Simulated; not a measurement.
# Ga3Ho, HSE06: a self-consistent calculation at fixed positions

Program: an electronic-structure code (development build), plane waves with its own PAW datasets. The cell is a known structure type with other elements put in, at an estimated volume. It was generated, and needn't be a real material.

## Input

Lengths are in Å, energies in eV and positions fractional. Keys for the starting density, mixing and convergence are left out.

```yaml
crystal:
  lattice:
    - [4.663132, 0.0, 0.0]
    - [0.0, 4.663132, 0.0]
    - [0.0, 0.0, 4.663132]
  atoms:
    - { symbol: Ga, position: [0.0, 0.5, 0.5] }
    - { symbol: Ga, position: [0.5, 0.0, 0.5] }
    - { symbol: Ga, position: [0.5, 0.5, 0.0] }
    - { symbol: Ho, position: [0.0, 0.0, 0.0] }
kpoints:
  mp_grid: { grid: [2, 2, 2], shift: [0, 0, 0] }
magnetization:
  spin_polarized: false
scf:
  occupations: { method: fermi_dirac, width: 0.0174 }
hamiltonian:
  pseudopotentials: { kind: paw }
  xc: hse06
basis:
  ecutwfc: 420
```

## Result

The hybrid ran on the mesh above. Its free energy and density were then corrected to a 4×4×4 mesh, by adding the change that a PBE run showed between the two meshes.

- Free energy: -22666.2335 eV per cell, -5666.5584 eV per atom (its zero depends on the PAW datasets)
- Valence electrons: 60
- Spin: not polarised

Electrons near each atom are the smooth valence density's integral over a sphere (radii in Å: Ga 1.40, Ho 1.40). The spheres may overlap, only waves up to 11 Å⁻¹ are summed, and the values aren't ionic charges.

| Atom | Electrons |
|---|---|
| Ga 1 | 11.63 |
| Ga 2 | 11.60 |
| Ga 3 | 11.63 |
| Ho 4 | 18.59 |

Long-wave Fourier components of the smooth valence density, as its integral over the cell times exp(-iG·r), in electrons:

| h k l | d, Å | Re | Im |
|---|---|---|---|
| 0 0 1 | 4.663 | 5.97 | 0.00 |
| 0 1 0 | 4.663 | 5.95 | 0.00 |
| 1 0 0 | 4.663 | 6.00 | 0.00 |
| 0 1 1 | 3.297 | 4.65 | 0.00 |
| 0 1 -1 | 3.297 | 4.72 | 0.00 |
| 1 0 1 | 3.297 | 4.64 | 0.00 |
| 1 0 -1 | 3.297 | 4.64 | 0.00 |
| 1 1 0 | 3.297 | 4.69 | 0.00 |
| 1 -1 0 | 3.297 | 4.69 | 0.00 |
| 1 1 1 | 2.692 | 37.8 | 0.00 |
| 1 1 -1 | 2.692 | 37.8 | 0.00 |
| 1 -1 1 | 2.692 | 37.8 | 0.00 |
| 1 -1 -1 | 2.692 | 37.8 | 0.00 |
| 0 0 2 | 2.332 | 34.2 | 0.00 |

A later search on this cell and these settings reached a state 169 meV per atom lower, so the state above isn't the ground state.
